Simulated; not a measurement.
# S2N8Pd4, a composed functional: a self-consistent calculation at fixed positions

Program: an electronic-structure code (development build), plane waves with its own PAW datasets. The cell is a known structure type with other elements put in, at an estimated volume. It was generated, and needn't be a real material.

## Input

Lengths are in Å, energies in eV and positions fractional. Keys for the starting density, mixing and convergence are left out.

```yaml
crystal:
  lattice:
    - [-5.63554199, 0.0, 0.0]
    - [2.8177715, 0.0, 4.97038118]
    - [2.8177715, 6.15816182, 0.0]
  atoms:
    - { symbol: S, position: [0.125, 0.25, 0.25] }
    - { symbol: S, position: [0.875, 0.75, 0.75] }
    - { symbol: "N", position: [0.2875, 0.4224, 0.1142] }
    - { symbol: "N", position: [0.1349, 0.4224, 0.3858] }
    - { symbol: "N", position: [0.2509, 0.0776, 0.3858] }
    - { symbol: "N", position: [0.8267, 0.0776, 0.1142] }
    - { symbol: "N", position: [0.7125, 0.5776, 0.8858] }
    - { symbol: "N", position: [0.8651, 0.5776, 0.6142] }
    - { symbol: "N", position: [0.7491, 0.9224, 0.6142] }
    - { symbol: "N", position: [0.1733, 0.9224, 0.8858] }
    - { symbol: Pd, position: [0.4437, 0.8874, 0.25] }
    - { symbol: Pd, position: [0.8063, 0.6126, 0.25] }
    - { symbol: Pd, position: [0.5563, 0.1126, 0.75] }
    - { symbol: Pd, position: [0.1937, 0.3874, 0.75] }
kpoints:
  mp_grid: { grid: [4, 4, 3], shift: [0.0, 0.0, 0.0] }
magnetization:
  spin_polarized: false
scf:
  occupations: { method: cold, width: 0.0306 }
  lower_state_search: "off"
hamiltonian:
  pseudopotentials: { kind: paw }
  xc: { exchange: b88, correlation: lyp }
basis:
  ecutwfc: 420
```

## Result

- Free energy: -32826.2687 eV per cell, -2344.7335 eV per atom (its zero depends on the PAW datasets)
- Energy extrapolated to zero smearing: -32826.2683 eV per cell
- Valence electrons: 124
- k-points at the start of the run: 17
- Spin: not polarised

Electrons near each atom are the smooth valence density's integral over a sphere (radii in Å: S 1.32, N 1.02, Pd 1.40). The spheres may overlap, only waves up to 11 Å⁻¹ are summed, and the values aren't ionic charges.

| Atom | Electrons |
|---|---|
| S 1 | 10.13 |
| S 2 | 10.13 |
| N 3 | 5.18 |
| N 4 | 5.18 |
| N 5 | 5.18 |
| N 6 | 5.18 |
| N 7 | 5.18 |
| N 8 | 5.18 |
| N 9 | 5.18 |
| N 10 | 5.18 |
| Pd 11 | 16.91 |
| Pd 12 | 16.91 |
| Pd 13 | 16.91 |
| Pd 14 | 16.91 |

Long-wave Fourier components of the smooth valence density, as its integral over the cell times exp(-iG·r), in electrons:

| h k l | d, Å | Re | Im |
|---|---|---|---|
| 1 0 0 | 4.555 | -4.27 | 0.00 |
| 1 0 -1 | 4.555 | -4.27 | 0.00 |
| 1 -1 0 | 4.555 | -4.27 | 0.00 |
| 1 -1 -1 | 4.555 | 4.27 | 0.00 |
| 0 1 1 | 3.868 | 18.8 | 0.00 |
| 0 1 -1 | 3.868 | -18.8 | 0.00 |
| 1 0 1 | 3.148 | -0.23 | 0.00 |
| 1 0 -2 | 3.148 | -0.23 | 0.00 |
| 1 -1 1 | 3.148 | 0.23 | 0.00 |
| 1 -1 -2 | 3.148 | -0.23 | 0.00 |
| 0 0 2 | 3.079 | -48.5 | 0.00 |
| 1 1 0 | 2.783 | -37.8 | 0.00 |
| 1 1 -1 | 2.783 | 37.8 | 0.00 |
| 1 -2 0 | 2.783 | -37.8 | 0.00 |

This state isn't known to be the ground state.
